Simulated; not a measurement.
# ScLuAu, r2SCAN: a self-consistent calculation at fixed positions

Program: an electronic-structure code (development build), plane waves with its own PAW datasets. The cell is a known structure type with other elements put in, then strained and with its atoms displaced. It was generated, and needn't be a real material.

## Input

Lengths are in Å, energies in eV and positions fractional. Keys for the starting density, mixing and convergence are left out.

```yaml
crystal:
  lattice:
    - [-0.006889, 3.218775, 3.143058]
    - [3.133355, -0.050832, 3.187]
    - [3.100834, 3.230197, -0.018311]
  atoms:
    - { symbol: Sc, position: [0.009087, 0.990836, 0.989788] }
    - { symbol: Lu, position: [0.501198, 0.49687, 0.496979] }
    - { symbol: Au, position: [0.246731, 0.258567, 0.248745] }
kpoints:
  mp_grid: { grid: [5, 5, 5], shift: [0.0, 0.5, 0.5] }
magnetization:
  spin_polarized: false
scf:
  occupations: { method: methfessel_paxton, width: 0.0882 }
  lower_state_search: "off"
hamiltonian:
  pseudopotentials: { kind: paw }
  xc: r2scan
basis:
  ecutwfc: 500
```

## Result

- Free energy: -30048.7302 eV per cell, -10016.2434 eV per atom (its zero depends on the PAW datasets)
- Energy extrapolated to zero smearing: -30048.7297 eV per cell
- Valence electrons: 55
- k-points at the start of the run: 63
- Spin: not polarised

Electrons near each atom are the smooth valence density's integral over a sphere (radii in Å: Sc 1.40, Lu 1.40, Au 1.40). The spheres may overlap, only waves up to 11 Å⁻¹ are summed, and the values aren't ionic charges.

| Atom | Electrons |
|---|---|
| Sc 1 | 9.68 |
| Lu 2 | 23.09 |
| Au 3 | 18.32 |

Long-wave Fourier components of the smooth valence density, as its integral over the cell times exp(-iG·r), in electrons:

| h k l | d, Å | Re | Im |
|---|---|---|---|
| 0 1 0 | 3.721 | -12.6 | -13.7 |
| 0 0 1 | 3.670 | -11.6 | -13.5 |
| 1 0 0 | 3.654 | -11.4 | -13.9 |
| 1 1 1 | 3.644 | -11.4 | 13.5 |
| 1 0 1 | 3.249 | 12.1 | -0.10 |
| 1 1 0 | 3.174 | 12.0 | 0.63 |
| 0 1 1 | 3.120 | 11.9 | 2.03 |
| 0 1 -1 | 2.293 | 27.6 | -0.55 |
| 1 -1 0 | 2.264 | 27.2 | -0.30 |
| 2 1 1 | 2.249 | 27.1 | 0.33 |
| 1 1 2 | 2.237 | 26.9 | 1.16 |
| 1 2 1 | 2.234 | 26.8 | 0.62 |
| 1 0 -1 | 2.216 | 26.6 | -0.83 |
| 1 -1 1 | 1.966 | -7.83 | -6.68 |

This state isn't known to be the ground state.
